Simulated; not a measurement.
# HfNb2O6, r2SCAN with spin-orbit coupling: a self-consistent calculation at fixed positions

Program: an electronic-structure code (development build), plane waves with its own PAW datasets. The cell is a known structure type with other elements put in, at an estimated volume. It was generated, and needn't be a real material.

## Input

Lengths are in Å, energies in eV and positions fractional. Keys for the starting density, mixing and convergence are left out.

```yaml
crystal:
  lattice:
    - [0.0, 3.762171, 0.0]
    - [4.942971, -1.881085, 0.0]
    - [2.77065, 0.0, -6.642972]
  atoms:
    - { symbol: Hf, position: [0.0, 0.0, 0.0] }
    - { symbol: Nb, position: [0.8094, 0.6188, 0.6476] }
    - { symbol: Nb, position: [0.1906, 0.3812, 0.3524] }
    - { symbol: O, position: [0.657, 0.314, 0.8841] }
    - { symbol: O, position: [0.343, 0.686, 0.1159] }
    - { symbol: O, position: [0.9656, 0.9312, 0.7116] }
    - { symbol: O, position: [0.0344, 0.0688, 0.2884] }
    - { symbol: O, position: [0.6939, 0.3878, 0.436] }
    - { symbol: O, position: [0.3061, 0.6122, 0.564] }
kpoints:
  mp_grid: { grid: [5, 4, 3], shift: [0.0, 0.0, 0.0] }
magnetization:
  noncollinear: true
  spin_orbit: true
scf:
  occupations: { method: fermi_dirac, width: 0.0165 }
hamiltonian:
  pseudopotentials: { kind: paw_fr }
  xc: r2scan
basis:
  ecutwfc: 500
```

## Result

- Free energy: -28243.3657 eV per cell, -3138.1517 eV per atom (its zero depends on the PAW datasets)
- Energy extrapolated to zero smearing: -28243.3627 eV per cell
- Valence electrons: 88
- k-points at the start of the run: 31
- Spin: spinor wavefunctions, with every site's spin moment under 0.01 μB

Electrons near each atom are the smooth valence density's integral over a sphere (radii in Å: Hf 1.40, Nb 1.40, O 0.95). The spheres may overlap, only waves up to 11 Å⁻¹ are summed, and the values aren't ionic charges.

| Atom | Electrons |
|---|---|
| Hf 1 | 23.74 |
| Nb 2 | 12.51 |
| Nb 3 | 12.51 |
| O 4 | 5.81 |
| O 5 | 5.81 |
| O 6 | 5.84 |
| O 7 | 5.84 |
| O 8 | 5.85 |
| O 9 | 5.85 |

Long-wave Fourier components of the smooth valence density, as its integral over the cell times exp(-iG·r), in electrons:

| h k l | d, Å | Re | Im |
|---|---|---|---|
| 0 0 1 | 6.643 | 5.52 | 0.00 |
| 0 1 1 | 4.698 | 20.9 | 0.00 |
| 0 1 0 | 4.562 | 4.90 | 0.00 |
| 1 0 0 | 3.478 | 25.2 | 0.00 |
| 1 -1 0 | 3.478 | 25.2 | 0.00 |
| 0 1 2 | 3.373 | 33.3 | 0.00 |
| 0 0 2 | 3.321 | 13.5 | 0.00 |
| 1 0 1 | 3.286 | -2.51 | 0.00 |
| 1 -1 -1 | 3.286 | -2.51 | 0.00 |
| 0 1 -1 | 3.226 | 34.3 | 0.00 |
| 1 0 -1 | 2.911 | 24.5 | 0.00 |
| 1 -1 1 | 2.911 | 24.5 | 0.00 |
| 1 0 2 | 2.600 | 3.74 | 0.00 |
| 1 -1 -2 | 2.600 | 3.74 | 0.00 |

A later search on this cell and these settings reached a state 23 meV per atom lower, so the state above isn't the ground state.
